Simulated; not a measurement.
# Eu2Os3B5, PBE: a self-consistent calculation at fixed positions

Program: an electronic-structure code (development build), plane waves with its own PAW datasets. The cell is strained, with displaced atoms. It was generated, and needn't be a real material.

## Input

Lengths are in Å, energies in eV and positions fractional. Keys for the starting density, mixing and convergence are left out.

```yaml
crystal:
  lattice:
    - [-0.028241, 4.075362, 0.00351]
    - [0.64884, -2.037588, 5.343253]
    - [6.726793, -2.083673, -0.026987]
  atoms:
    - { symbol: Eu, position: [0.044399, 0.431289, 0.233066] }
    - { symbol: Eu, position: [0.373442, 0.551632, 0.773636] }
    - { symbol: Os, position: [0.882696, 0.8694, 0.403524] }
    - { symbol: Os, position: [0.602759, 0.134594, 0.592921] }
    - { symbol: B, position: [0.493717, 0.065564, 0.881922] }
    - { symbol: B, position: [0.521274, 0.930239, 0.121462] }
    - { symbol: Os, position: [0.997795, 0.998294, 0.003439] }
    - { symbol: B, position: [0.729428, 0.508171, 0.492093] }
    - { symbol: B, position: [0.368304, 0.979995, 0.312058] }
    - { symbol: B, position: [0.072409, 0.027622, 0.685666] }
kpoints:
  mp_grid: { grid: [5, 4, 3], shift: [0.5, 0.5, 0.0] }
magnetization:
  spin_polarized: false
scf:
  occupations: { method: fermi_dirac }
  lower_state_search: "off"
hamiltonian:
  pseudopotentials: { kind: paw }
  xc: pbe
basis:
  ecutwfc: 420
```

## Result

- Free energy: -52457.1496 eV per cell, -5245.7150 eV per atom (its zero depends on the PAW datasets)
- Energy extrapolated to zero smearing: -52456.2984 eV per cell
- Valence electrons: 97
- k-points at the start of the run: 30
- Spin: not polarised

Electrons near each atom are the smooth valence density's integral over a sphere (radii in Å: Eu 1.40, Os 1.40, B 1.15). The spheres may overlap, only waves up to 11 Å⁻¹ are summed, and the values aren't ionic charges.

| Atom | Electrons |
|---|---|
| Eu 1 | 14.77 |
| Eu 2 | 14.75 |
| Os 3 | 15.33 |
| Os 4 | 15.27 |
| B 5 | 3.32 |
| B 6 | 3.37 |
| Os 7 | 15.13 |
| B 8 | 3.14 |
| B 9 | 3.24 |
| B 10 | 3.15 |

Long-wave Fourier components of the smooth valence density, as its integral over the cell times exp(-iG·r), in electrons:

| h k l | d, Å | Re | Im |
|---|---|---|---|
| 0 0 1 | 6.668 | -6.42 | -0.84 |
| 0 1 0 | 5.347 | 12.1 | -1.39 |
| 0 1 1 | 4.426 | 1.75 | -0.51 |
| 0 1 -1 | 3.957 | -3.34 | 1.24 |
| 1 -1 -1 | 3.713 | 9.58 | 3.57 |
| 1 0 0 | 3.691 | 9.86 | 2.71 |
| 1 0 -1 | 3.637 | 3.69 | 11.8 |
| 1 -1 0 | 3.609 | 4.92 | 11.1 |
| 0 0 2 | 3.334 | -3.26 | 0.71 |
| 0 1 2 | 2.986 | 14.4 | -0.26 |
| 1 -1 -2 | 2.971 | 12.0 | -32.9 |
| 1 0 1 | 2.933 | 11.8 | -32.6 |
| 1 0 -2 | 2.854 | 4.11 | 8.65 |
| 1 -1 1 | 2.817 | 5.09 | 8.83 |

This state isn't known to be the ground state.
